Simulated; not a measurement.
# RbCd3As3, r2SCAN: a self-consistent calculation at fixed positions

Program: an electronic-structure code (development build), plane waves with its own PAW datasets. The cell is a crystal's, with a point defect. It was generated, and needn't be a real material.

## Input

Lengths are in Å, energies in eV and positions fractional. Keys for the starting density, mixing and convergence are left out.

```yaml
crystal:
  lattice:
    - [4.567612, -0.010758, 0.029642]
    - [-2.293123, 3.935858, 0.012728]
    - [-2.205341, 1.403078, 12.479752]
  atoms:
    - { symbol: Rb, position: [0.589612, 0.579024, 0.489618] }
    - { symbol: Cd, position: [0.060132, 0.83338, 0.271231] }
    - { symbol: Cd, position: [0.949722, 0.079346, 0.744543] }
    - { symbol: Cd, position: [0.253398, 0.724793, 0.894515] }
    - { symbol: As, position: [0.144604, 0.702159, 0.705483] }
    - { symbol: As, position: [0.759184, 0.199794, 0.308796] }
    - { symbol: As, position: [0.036559, 0.005118, 0.002823] }
kpoints:
  mp_grid: { grid: [5, 5, 2], shift: [0.0, 0.5, 0.5] }
magnetization:
  spin_polarized: false
scf:
  occupations: { method: cold, width: 0.0965 }
  lower_state_search: "off"
hamiltonian:
  pseudopotentials: { kind: paw }
  xc: r2scan
basis:
  ecutwfc: 500
```

## Result

- Free energy: -42675.4865 eV per cell, -6096.4981 eV per atom (its zero depends on the PAW datasets)
- Energy extrapolated to zero smearing: -42675.4837 eV per cell
- Valence electrons: 114
- k-points at the start of the run: 25
- Spin: not polarised

Electrons near each atom are the smooth valence density's integral over a sphere (radii in Å: Rb 1.40, Cd 1.40, As 1.40). The spheres may overlap, only waves up to 11 Å⁻¹ are summed, and the values aren't ionic charges.

| Atom | Electrons |
|---|---|
| Rb 1 | 7.49 |
| Cd 2 | 18.72 |
| Cd 3 | 18.82 |
| Cd 4 | 18.82 |
| As 5 | 14.29 |
| As 6 | 14.01 |
| As 7 | 13.70 |

Long-wave Fourier components of the smooth valence density, as its integral over the cell times exp(-iG·r), in electrons:

| h k l | d, Å | Re | Im |
|---|---|---|---|
| 0 0 1 | 12.484 | 8.96 | 11.7 |
| 0 0 2 | 6.242 | -31.8 | 23.3 |
| 0 0 3 | 4.161 | 27.5 | 8.90 |
| 1 -1 -1 | 3.934 | 20.5 | 3.46 |
| 1 0 0 | 3.927 | 43.5 | -13.7 |
| 0 1 0 | 3.903 | 25.8 | 23.6 |
| 1 -1 0 | 3.875 | -7.45 | -3.80 |
| 0 1 1 | 3.857 | 2.83 | 6.30 |
| 1 0 -1 | 3.842 | -7.98 | -25.3 |
| 1 0 1 | 3.656 | 28.9 | -11.8 |
| 1 -1 -2 | 3.640 | 19.7 | 17.5 |
| 0 1 -1 | 3.606 | 21.3 | 10.3 |
| 1 -1 1 | 3.505 | -18.9 | -0.35 |
| 0 1 2 | 3.501 | -19.2 | 0.96 |

This state isn't known to be the ground state.
